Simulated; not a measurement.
# Sr2Si4Ir4, PBE with spin-orbit coupling: a self-consistent calculation at fixed positions

Program: an electronic-structure code (development build), plane waves with its own PAW datasets. The cell is a known structure type with other elements put in, then strained and with its atoms displaced. It was generated, and needn't be a real material.

## Input

Lengths are in Å, energies in eV and positions fractional. Keys for the starting density, mixing and convergence are left out.

```yaml
crystal:
  lattice:
    - [-0.021244, 4.879798, 2.99684]
    - [-0.015639, -4.997475, 3.180451]
    - [5.821649, 0.055642, -3.121456]
  atoms:
    - { symbol: Sr, position: [0.000129, 0.997841, 0.009208] }
    - { symbol: Sr, position: [0.771957, 0.248846, 0.519276] }
    - { symbol: Si, position: [0.337543, 0.681391, 0.006625] }
    - { symbol: Si, position: [0.642819, 0.296735, 0.99753] }
    - { symbol: Si, position: [0.377915, 0.536525, 0.468961] }
    - { symbol: Si, position: [0.066098, 0.897926, 0.503164] }
    - { symbol: Ir, position: [0.366917, 0.378792, 0.747694] }
    - { symbol: Ir, position: [0.596794, 0.585967, 0.257227] }
    - { symbol: Ir, position: [0.377368, 0.87221, 0.759356] }
    - { symbol: Ir, position: [0.11186, 0.619078, 0.23509] }
kpoints:
  mp_grid: { grid: [4, 4, 3], shift: [0.5, 0.5, 0.5] }
magnetization:
  noncollinear: true
  spin_orbit: true
scf:
  occupations: { method: methfessel_paxton, width: 0.0455 }
hamiltonian:
  pseudopotentials: { kind: paw_fr }
  xc: pbe
basis:
  ecutwfc: 420
```

## Result

- Free energy: -57506.7239 eV per cell, -5750.6724 eV per atom (its zero depends on the PAW datasets)
- Energy extrapolated to zero smearing: -57506.7238 eV per cell
- Valence electrons: 104
- k-points at the start of the run: 24
- Spin: spinor wavefunctions, with every site's spin moment under 0.01 μB

Electrons near each atom are the smooth valence density's integral over a sphere (radii in Å: Sr 1.40, Si 1.40, Ir 1.40). The spheres may overlap, only waves up to 11 Å⁻¹ are summed, and the values aren't ionic charges.

| Atom | Electrons |
|---|---|
| Sr 1 | 8.13 |
| Sr 2 | 8.12 |
| Si 3 | 4.64 |
| Si 4 | 4.70 |
| Si 5 | 4.80 |
| Si 6 | 4.41 |
| Ir 7 | 16.50 |
| Ir 8 | 16.67 |
| Ir 9 | 16.65 |
| Ir 10 | 16.63 |

Long-wave Fourier components of the smooth valence density, as its integral over the cell times exp(-iG·r), in electrons:

| h k l | d, Å | Re | Im |
|---|---|---|---|
| 0 0 1 | 5.803 | 1.46 | -0.03 |
| 1 -1 0 | 4.936 | -0.19 | 0.76 |
| 0 1 -1 | 4.857 | -11.1 | -15.3 |
| 0 1 0 | 4.823 | -17.3 | 11.7 |
| 1 0 -1 | 4.724 | -13.5 | 11.9 |
| 1 0 0 | 4.688 | -14.0 | -16.5 |
| 1 -1 -1 | 3.763 | 7.45 | 0.39 |
| 1 -1 1 | 3.757 | 2.69 | -2.10 |
| 0 1 -2 | 3.144 | 22.1 | -17.0 |
| 0 1 1 | 3.116 | 17.1 | 20.9 |
| 1 0 -2 | 3.108 | 19.2 | 22.9 |
| 1 1 -1 | 3.087 | -1.07 | 3.92 |
| 1 0 1 | 3.077 | 16.5 | -18.3 |
| 0 0 2 | 2.901 | -25.5 | -1.27 |

This state isn't known to be the ground state.
